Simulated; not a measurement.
# Bi5S8, a composed functional: a self-consistent calculation at fixed positions

Program: an electronic-structure code (development build), plane waves with its own PAW datasets. The cell is a crystal's, with a point defect. It was generated, and needn't be a real material.

## Input

Lengths are in Å, energies in eV and positions fractional. Keys for the starting density, mixing and convergence are left out.

```yaml
crystal:
  lattice:
    - [-0.010025, 4.024571, 0.002894]
    - [6.492141, -2.028482, -0.044154]
    - [1.927561, -0.013996, -13.085433]
  atoms:
    - { symbol: Bi, position: [0.999288, 0.995781, 0.005209] }
    - { symbol: S, position: [0.386064, 0.743445, 0.932699] }
    - { symbol: S, position: [0.626012, 0.263946, 0.069699] }
    - { symbol: S, position: [0.139209, 0.240237, 0.798172] }
    - { symbol: S, position: [0.862971, 0.75484, 0.206485] }
    - { symbol: S, position: [0.141041, 0.276366, 0.532373] }
    - { symbol: Bi, position: [0.878506, 0.739922, 0.459255] }
    - { symbol: Bi, position: [0.213753, 0.43366, 0.240688] }
    - { symbol: Bi, position: [0.800899, 0.571198, 0.755024] }
    - { symbol: S, position: [0.285446, 0.56318, 0.406131] }
    - { symbol: Bi, position: [0.740962, 0.442703, 0.586721] }
    - { symbol: S, position: [0.416712, 0.849654, 0.646118] }
    - { symbol: S, position: [0.573188, 0.157018, 0.352556] }
kpoints:
  mp_grid: { grid: [5, 3, 2], shift: [0.0, 0.0, 0.5] }
magnetization:
  spin_polarized: false
scf:
  occupations: { method: fermi_dirac, width: 0.0721 }
  lower_state_search: "off"
hamiltonian:
  pseudopotentials: { kind: paw }
  xc:
    exchange: { pbe: { weight: 1.0, kappa: 0.762, mu: 0.192 } }
    correlation: pbe
total_charge: 1
basis:
  ecutwfc: 420
```

## Result

- Free energy: -68906.7878 eV per cell, -5300.5221 eV per atom (its zero depends on the PAW datasets)
- Energy extrapolated to zero smearing: -68906.6946 eV per cell
- Valence electrons: 122
- k-points at the start of the run: 15
- Spin: not polarised

Electrons near each atom are the smooth valence density's integral over a sphere (radii in Å: Bi 1.40, S 1.32). The spheres may overlap, only waves up to 11 Å⁻¹ are summed, and the values aren't ionic charges.

| Atom | Electrons |
|---|---|
| Bi 1 | 12.51 |
| S 2 | 4.99 |
| S 3 | 4.99 |
| S 4 | 5.02 |
| S 5 | 5.07 |
| S 6 | 5.32 |
| Bi 7 | 13.10 |
| Bi 8 | 12.60 |
| Bi 9 | 12.75 |
| S 10 | 5.57 |
| Bi 11 | 13.41 |
| S 12 | 5.02 |
| S 13 | 5.00 |

Long-wave Fourier components of the smooth valence density, as its integral over the cell times exp(-iG·r), in electrons:

| h k l | d, Å | Re | Im |
|---|---|---|---|
| 0 0 1 | 13.072 | -14.1 | 1.18 |
| 0 0 2 | 6.536 | 6.08 | -3.75 |
| 0 1 0 | 6.412 | -22.6 | 5.76 |
| 0 1 1 | 6.138 | 18.6 | -8.44 |
| 0 1 -1 | 5.439 | 25.5 | -1.44 |
| 0 1 2 | 4.971 | 14.0 | 10.5 |
| 0 0 3 | 4.357 | 1.91 | 0.75 |
| 0 1 -2 | 4.264 | 27.4 | -0.77 |
| 0 1 3 | 3.890 | 23.0 | -10.0 |
| 1 -1 0 | 3.845 | 12.5 | -11.5 |
| 1 0 0 | 3.835 | 15.8 | 10.2 |
| 1 -1 -1 | 3.737 | -8.40 | 13.0 |
| 1 0 1 | 3.724 | -10.7 | -9.83 |
| 1 -1 1 | 3.643 | 19.4 | 6.71 |

This state isn't known to be the ground state.
